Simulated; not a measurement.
# Cl12Pt4, a composed functional: a self-consistent calculation at fixed positions

Program: an electronic-structure code (development build), plane waves with its own PAW datasets. The cell is a known structure type with other elements put in, then strained and with its atoms displaced. It was generated, and needn't be a real material.

## Input

Lengths are in Å, energies in eV and positions fractional. Keys for the starting density, mixing and convergence are left out.

```yaml
crystal:
  lattice:
    - [-3.588589, 5.040316, -0.047091]
    - [3.644165, -0.060569, 10.081882]
    - [3.398117, 4.905374, 0.053595]
  atoms:
    - { symbol: Cl, position: [0.277188, 0.072467, 0.448144] }
    - { symbol: Cl, position: [0.79491, 0.073687, 0.97112] }
    - { symbol: Cl, position: [0.978368, 0.425899, 0.791084] }
    - { symbol: Cl, position: [0.447056, 0.421538, 0.280238] }
    - { symbol: Cl, position: [0.712801, 0.921988, 0.562412] }
    - { symbol: Cl, position: [0.204226, 0.927068, 0.0262] }
    - { symbol: Cl, position: [0.02016, 0.573319, 0.20154] }
    - { symbol: Cl, position: [0.551039, 0.574297, 0.725497] }
    - { symbol: Pt, position: [0.043184, 0.083391, 0.204231] }
    - { symbol: Pt, position: [0.209048, 0.416698, 0.04083] }
    - { symbol: Pt, position: [0.956063, 0.914418, 0.798149] }
    - { symbol: Pt, position: [0.77792, 0.576851, 0.954305] }
    - { symbol: Cl, position: [0.33789, 0.25147, 0.911668] }
    - { symbol: Cl, position: [0.903935, 0.254144, 0.339114] }
    - { symbol: Cl, position: [0.65686, 0.748554, 0.094713] }
    - { symbol: Cl, position: [0.091343, 0.74986, 0.660897] }
kpoints:
  mp_grid: { grid: [3, 2, 4], shift: [0.5, 0.5, 0.0] }
magnetization:
  spin_polarized: false
scf:
  occupations: { method: fermi_dirac }
  lower_state_search: "off"
hamiltonian:
  pseudopotentials: { kind: paw }
  xc:
    exchange: { pbe: { weight: 1.0, kappa: 0.584, mu: 0.2574 } }
    correlation: pbe
basis:
  ecutwfc: 420
```

## Result

- Free energy: -63286.1661 eV per cell, -3955.3854 eV per atom (its zero depends on the PAW datasets)
- Energy extrapolated to zero smearing: -63285.8653 eV per cell
- Valence electrons: 156
- k-points at the start of the run: 12
- Spin: not polarised

Electrons near each atom are the smooth valence density's integral over a sphere (radii in Å: Cl 1.28, Pt 1.40). The spheres may overlap, only waves up to 11 Å⁻¹ are summed, and the values aren't ionic charges.

| Atom | Electrons |
|---|---|
| Cl 1 | 6.27 |
| Cl 2 | 6.25 |
| Cl 3 | 6.26 |
| Cl 4 | 6.31 |
| Cl 5 | 6.25 |
| Cl 6 | 6.27 |
| Cl 7 | 6.23 |
| Cl 8 | 6.35 |
| Pt 9 | 17.23 |
| Pt 10 | 17.32 |
| Pt 11 | 17.29 |
| Pt 12 | 17.28 |
| Cl 13 | 6.45 |
| Cl 14 | 6.38 |
| Cl 15 | 6.40 |
| Cl 16 | 6.37 |

Long-wave Fourier components of the smooth valence density, as the integral over the cell of the density times exp(-iG·r), in electrons:

| h k l | d, Å | Re | Im |
|---|---|---|---|
| 0 1 0 | 10.028 | -0.69 | -0.41 |
| 1 -1 0 | 5.624 | 42.8 | -0.03 |
| 1 0 0 | 5.554 | 40.5 | 0.32 |
| 0 1 1 | 5.440 | -41.5 | -0.72 |
| 0 0 1 | 5.370 | 42.8 | 0.71 |
| 0 2 0 | 5.014 | 33.9 | 1.52 |
| 1 0 1 | 4.970 | -1.15 | 0.01 |
| 1 1 1 | 4.457 | -27.9 | -0.78 |
| 1 -1 1 | 4.449 | 30.9 | 0.56 |
| 1 -2 0 | 4.441 | -3.27 | -0.36 |
| 0 2 1 | 4.352 | -1.52 | 0.94 |
| 1 1 0 | 4.339 | -2.75 | -1.31 |
| 0 1 -1 | 4.247 | 4.08 | -0.10 |
| 1 2 1 | 3.534 | -1.43 | 1.68 |

This state isn't known to be the ground state.
